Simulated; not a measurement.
# Cd2C4N4, PBE: a self-consistent calculation at fixed positions

Program: an electronic-structure code (development build), plane waves with its own PAW datasets. The cell is strained, with displaced atoms. It was generated, and needn't be a real material.

## Input

Lengths are in Å, energies in eV and positions fractional. Keys for the starting density, mixing and convergence are left out.

```yaml
crystal:
  lattice:
    - [6.302958, 0.058089, 0.033018]
    - [0.058089, 6.124629, -0.141615]
    - [0.033018, -0.141615, 6.520589]
  atoms:
    - { symbol: Cd, position: [0.499811, 0.493175, 0.500423] }
    - { symbol: C, position: [0.204373, 0.192071, 0.195241] }
    - { symbol: C, position: [0.192425, 0.806754, 0.813681] }
    - { symbol: C, position: [0.808555, 0.805551, 0.194145] }
    - { symbol: C, position: [0.805331, 0.190838, 0.812496] }
    - { symbol: Cd, position: [0.999418, 0.991141, 0.999167] }
    - { symbol: "N", position: [0.297373, 0.30776, 0.296106] }
    - { symbol: "N", position: [0.300138, 0.706066, 0.702061] }
    - { symbol: "N", position: [0.695943, 0.704683, 0.303693] }
    - { symbol: "N", position: [0.709734, 0.30402, 0.698993] }
kpoints:
  mp_grid: { grid: [3, 3, 3], shift: [0.5, 0.0, 0.5] }
magnetization:
  spin_polarized: false
scf:
  occupations: { method: fermi_dirac }
  lower_state_search: "off"
hamiltonian:
  pseudopotentials: { kind: paw }
  xc: pbe
basis:
  ecutwfc: 420
```

## Result

- Free energy: -19044.4892 eV per cell, -1904.4489 eV per atom (its zero depends on the PAW datasets)
- Energy extrapolated to zero smearing: -19044.4892 eV per cell
- Valence electrons: 76
- k-points at the start of the run: 14
- Spin: not polarised

Electrons near each atom are the smooth valence density's integral over a sphere (radii in Å: Cd 1.40, C 1.06, N 1.02). The spheres may overlap, only waves up to 11 Å⁻¹ are summed, and the values aren't ionic charges.

| Atom | Electrons |
|---|---|
| Cd 1 | 18.75 |
| C 2 | 4.73 |
| C 3 | 4.73 |
| C 4 | 4.43 |
| C 5 | 4.44 |
| Cd 6 | 19.21 |
| N 7 | 5.44 |
| N 8 | 5.38 |
| N 9 | 5.22 |
| N 10 | 5.24 |

Long-wave Fourier components of the smooth valence density, as the integral over the cell of the density times exp(-iG·r), in electrons:

| h k l | d, Å | Re | Im |
|---|---|---|---|
| 0 0 1 | 6.515 | -0.44 | 0.01 |
| 1 0 0 | 6.302 | -0.66 | -0.01 |
| 0 1 0 | 6.119 | -0.68 | 0.49 |
| 0 1 -1 | 4.564 | 36.1 | 1.33 |
| 1 0 1 | 4.555 | 35.6 | 0.20 |
| 1 0 -1 | 4.505 | 36.0 | -0.63 |
| 1 1 0 | 4.433 | 35.5 | 1.51 |
| 0 1 1 | 4.364 | 35.4 | 1.64 |
| 1 -1 0 | 4.349 | 35.2 | -1.31 |
| 1 1 -1 | 3.708 | -0.31 | -21.9 |
| 1 -1 1 | 3.685 | 0.16 | -22.6 |
| 1 1 1 | 3.623 | 0.95 | 22.6 |
| 1 -1 -1 | 3.553 | -0.23 | 21.3 |
| 0 0 2 | 3.258 | 9.61 | 0.45 |

This state isn't known to be the ground state.
